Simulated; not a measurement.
# Ca2In4P4, r2SCAN: a self-consistent calculation at fixed positions

Program: an electronic-structure code (development build), plane waves with its own PAW datasets. The cell is strained, with displaced atoms. It was generated, and needn't be a real material.

## Input

Lengths are in Å, energies in eV and positions fractional. Keys for the starting density, mixing and convergence are left out.

```yaml
crystal:
  lattice:
    - [2.141687, 3.601137, 0.044455]
    - [-1.971675, 3.502981, 0.148279]
    - [-0.449372, 0.481621, 17.74379]
  atoms:
    - { symbol: Ca, position: [0.934522, 0.070253, 0.483266] }
    - { symbol: Ca, position: [0.927668, 0.999391, 0.006809] }
    - { symbol: In, position: [0.718328, 0.624199, 0.326012] }
    - { symbol: In, position: [0.332118, 0.323799, 0.844873] }
    - { symbol: In, position: [0.634431, 0.667261, 0.173878] }
    - { symbol: In, position: [0.277171, 0.356389, 0.689148] }
    - { symbol: P, position: [0.228455, 0.476278, 0.405127] }
    - { symbol: P, position: [0.676428, 0.623177, 0.896452] }
    - { symbol: P, position: [0.358836, 0.373226, 0.102069] }
    - { symbol: P, position: [0.654033, 0.648831, 0.610991] }
kpoints:
  mp_grid: { grid: [5, 5, 1], shift: [0.5, 0.0, 0.0] }
magnetization:
  spin_polarized: false
scf:
  occupations: { method: fermi_dirac, width: 0.0958 }
  lower_state_search: "off"
hamiltonian:
  pseudopotentials: { kind: paw }
  xc: r2scan
basis:
  ecutwfc: 500
```

## Result

- Free energy: -29132.6742 eV per cell, -2913.2674 eV per atom (its zero depends on the PAW datasets)
- Energy extrapolated to zero smearing: -29132.6531 eV per cell
- Valence electrons: 92
- k-points at the start of the run: 13
- Spin: not polarised

Electrons near each atom are the smooth valence density's integral over a sphere (radii in Å: Ca 1.40, In 1.40, P 1.39). The spheres may overlap, only waves up to 11 Å⁻¹ are summed, and the values aren't ionic charges.

| Atom | Electrons |
|---|---|
| Ca 1 | 8.48 |
| Ca 2 | 8.47 |
| In 3 | 11.51 |
| In 4 | 11.58 |
| In 5 | 11.48 |
| In 6 | 11.39 |
| P 7 | 4.67 |
| P 8 | 4.63 |
| P 9 | 4.59 |
| P 10 | 4.34 |

Long-wave Fourier components of the smooth valence density, as the integral over the cell of the density times exp(-iG·r), in electrons:

| h k l | d, Å | Re | Im |
|---|---|---|---|
| 0 0 1 | 17.706 | 2.44 | -1.22 |
| 0 0 2 | 8.853 | -4.11 | 3.65 |
| 0 0 3 | 5.902 | -0.36 | -3.21 |
| 0 0 4 | 4.426 | -10.2 | 5.77 |
| 1 0 0 | 3.632 | -5.63 | 4.16 |
| 1 0 -1 | 3.571 | -27.7 | -0.88 |
| 1 0 1 | 3.546 | 17.2 | -0.88 |
| 1 1 0 | 3.545 | -8.64 | 1.06 |
| 0 0 5 | 3.541 | -6.01 | -4.68 |
| 1 1 1 | 3.514 | -19.3 | 0.05 |
| 0 1 0 | 3.478 | -14.8 | -2.04 |
| 0 1 1 | 3.461 | 22.1 | 0.91 |
| 1 1 -1 | 3.439 | 19.4 | 7.92 |
| 1 0 -2 | 3.382 | 17.4 | 1.91 |

This state isn't known to be the ground state.
